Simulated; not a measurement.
# Zn2Mg2, r2SCAN: a self-consistent calculation at fixed positions

Program: an electronic-structure code (development build), plane waves with its own PAW datasets. The cell is a known structure type with other elements put in, then strained and with its atoms displaced. It was generated, and needn't be a real material.

## Input

Lengths are in Å, energies in eV and positions fractional. Keys for the starting density, mixing and convergence are left out.

```yaml
crystal:
  lattice:
    - [4.751322, -0.043138, -0.041408]
    - [-0.027814, 2.935617, -0.006717]
    - [-0.043657, -0.010983, 4.822714]
  atoms:
    - { symbol: Zn, position: [0.234836, 0.064641, 0.110613] }
    - { symbol: Zn, position: [0.740014, 0.967862, 0.806114] }
    - { symbol: Mg, position: [0.226559, 0.456065, 0.674491] }
    - { symbol: Mg, position: [0.711438, 0.502095, 0.31407] }
kpoints:
  mp_grid: { grid: [4, 6, 4], shift: [0.5, 0.0, 0.0] }
magnetization:
  spin_polarized: false
scf:
  occupations: { method: fermi_dirac, width: 0.018 }
  lower_state_search: "off"
hamiltonian:
  pseudopotentials: { kind: paw }
  xc: r2scan
basis:
  ecutwfc: 500
```

## Result

- Free energy: -10504.0451 eV per cell, -2626.0113 eV per atom (its zero depends on the PAW datasets)
- Energy extrapolated to zero smearing: -10504.0449 eV per cell
- Valence electrons: 44
- k-points at the start of the run: 48
- Spin: not polarised

Electrons near each atom are the smooth valence density's integral over a sphere (radii in Å: Zn 1.40, Mg 1.40). The spheres may overlap, only waves up to 11 Å⁻¹ are summed, and the values aren't ionic charges.

| Atom | Electrons |
|---|---|
| Zn 1 | 11.31 |
| Zn 2 | 11.29 |
| Mg 3 | 9.08 |
| Mg 4 | 9.00 |

Long-wave Fourier components of the smooth valence density, as the integral over the cell of the density times exp(-iG·r), in electrons:

| h k l | d, Å | Re | Im |
|---|---|---|---|
| 0 0 1 | 4.822 | 4.28 | 2.82 |
| 1 0 0 | 4.750 | -0.46 | -0.14 |
| 1 0 -1 | 3.415 | 1.63 | -4.86 |
| 1 0 1 | 3.354 | -0.27 | -1.71 |
| 0 1 0 | 2.935 | 2.12 | -3.47 |
| 1 -1 0 | 2.518 | 7.19 | 1.02 |
| 0 1 -1 | 2.513 | 15.0 | -3.95 |
| 0 1 1 | 2.502 | 11.6 | 1.92 |
| 1 1 0 | 2.476 | -5.44 | -0.30 |
| 0 0 2 | 2.411 | -12.4 | -3.02 |
| 2 0 0 | 2.375 | -25.9 | -7.05 |
| 1 -1 -1 | 2.237 | 23.1 | -0.80 |
| 1 -1 1 | 2.227 | -19.2 | -4.67 |
| 1 1 -1 | 2.215 | 19.1 | 0.89 |

This state isn't known to be the ground state.
